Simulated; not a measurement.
# Bi2Pd4O8Li2, PBE: a self-consistent calculation at fixed positions

Program: an electronic-structure code (development build), plane waves with its own PAW datasets. The cell matches entry 1000075 of the Crystallography Open Database, at 1.037 times its volume per atom.

## Input

Lengths are in Å, energies in eV and positions fractional. Keys for the starting density, mixing and convergence are left out.

```yaml
crystal:
  lattice:
    - [6.996012, 0.0, 0.0]
    - [0.0, 6.996012, 0.0]
    - [0.0, 0.0, 4.409343]
  atoms:
    - { symbol: Bi, position: [0.25, 0.25, 0.4956] }
    - { symbol: Bi, position: [0.75, 0.75, 0.5044] }
    - { symbol: Pd, position: [0.0, 0.0, 0.0] }
    - { symbol: Pd, position: [0.5, 0.0, 0.0] }
    - { symbol: Pd, position: [0.5, 0.5, 0.0] }
    - { symbol: Pd, position: [0.0, 0.5, 0.0] }
    - { symbol: O, position: [0.25, 0.9778, 0.235] }
    - { symbol: O, position: [0.5222, 0.25, 0.235] }
    - { symbol: O, position: [0.25, 0.5222, 0.235] }
    - { symbol: O, position: [0.9778, 0.25, 0.235] }
    - { symbol: O, position: [0.75, 0.0222, 0.765] }
    - { symbol: O, position: [0.0222, 0.75, 0.765] }
    - { symbol: O, position: [0.75, 0.4778, 0.765] }
    - { symbol: O, position: [0.4778, 0.75, 0.765] }
    - { symbol: Li, position: [0.75, 0.25, 0.5] }
    - { symbol: Li, position: [0.25, 0.75, 0.5] }
kpoints:
  mp_grid: { grid: [3, 3, 4], shift: [0.0, 0.0, 0.5] }
magnetization:
  spin_polarized: false
scf:
  occupations: { method: fermi_dirac }
  lower_state_search: "off"
hamiltonian:
  pseudopotentials: { kind: paw }
  xc: pbe
basis:
  ecutwfc: 420
```

## Result

- Free energy: -57630.1147 eV per cell, -3601.8822 eV per atom (its zero depends on the PAW datasets)
- Energy extrapolated to zero smearing: -57630.1114 eV per cell
- Valence electrons: 156
- k-points at the start of the run: 6
- Spin: not polarised

Electrons near each atom are the smooth valence density's integral over a sphere (radii in Å: Bi 1.40, Pd 1.40, O 0.95, Li 1.40). The spheres may overlap, only waves up to 11 Å⁻¹ are summed, and the values aren't ionic charges.

| Atom | Electrons |
|---|---|
| Bi 1 | 12.82 |
| Bi 2 | 12.82 |
| Pd 3 | 17.53 |
| Pd 4 | 17.53 |
| Pd 5 | 17.53 |
| Pd 6 | 17.53 |
| O 7 | 5.66 |
| O 8 | 5.66 |
| O 9 | 5.66 |
| O 10 | 5.66 |
| O 11 | 5.66 |
| O 12 | 5.66 |
| O 13 | 5.66 |
| O 14 | 5.66 |
| Li 15 | 3.56 |
| Li 16 | 3.56 |

Long-wave Fourier components of the smooth valence density, as its integral over the cell times exp(-iG·r), in electrons:

| h k l | d, Å | Re | Im |
|---|---|---|---|
| 1 1 0 | 4.947 | -11.8 | 0.00 |
| 1 -1 0 | 4.947 | 11.8 | 0.00 |
| 0 0 1 | 4.409 | 35.8 | 0.00 |
| 0 1 1 | 3.730 | -17.3 | 0.00 |
| 0 1 -1 | 3.730 | 17.3 | 0.00 |
| 1 0 1 | 3.730 | -17.3 | 0.00 |
| 1 0 -1 | 3.730 | 17.3 | 0.00 |
| 0 2 0 | 3.498 | 28.3 | 0.00 |
| 2 0 0 | 3.498 | 28.3 | 0.00 |
| 1 1 1 | 3.292 | 13.6 | 0.00 |
| 1 1 -1 | 3.292 | 13.6 | 0.00 |
| 1 -1 1 | 3.292 | -13.6 | 0.00 |
| 1 -1 -1 | 3.292 | -13.6 | 0.00 |
| 0 2 1 | 2.740 | 60.7 | 0.00 |

This state isn't known to be the ground state.
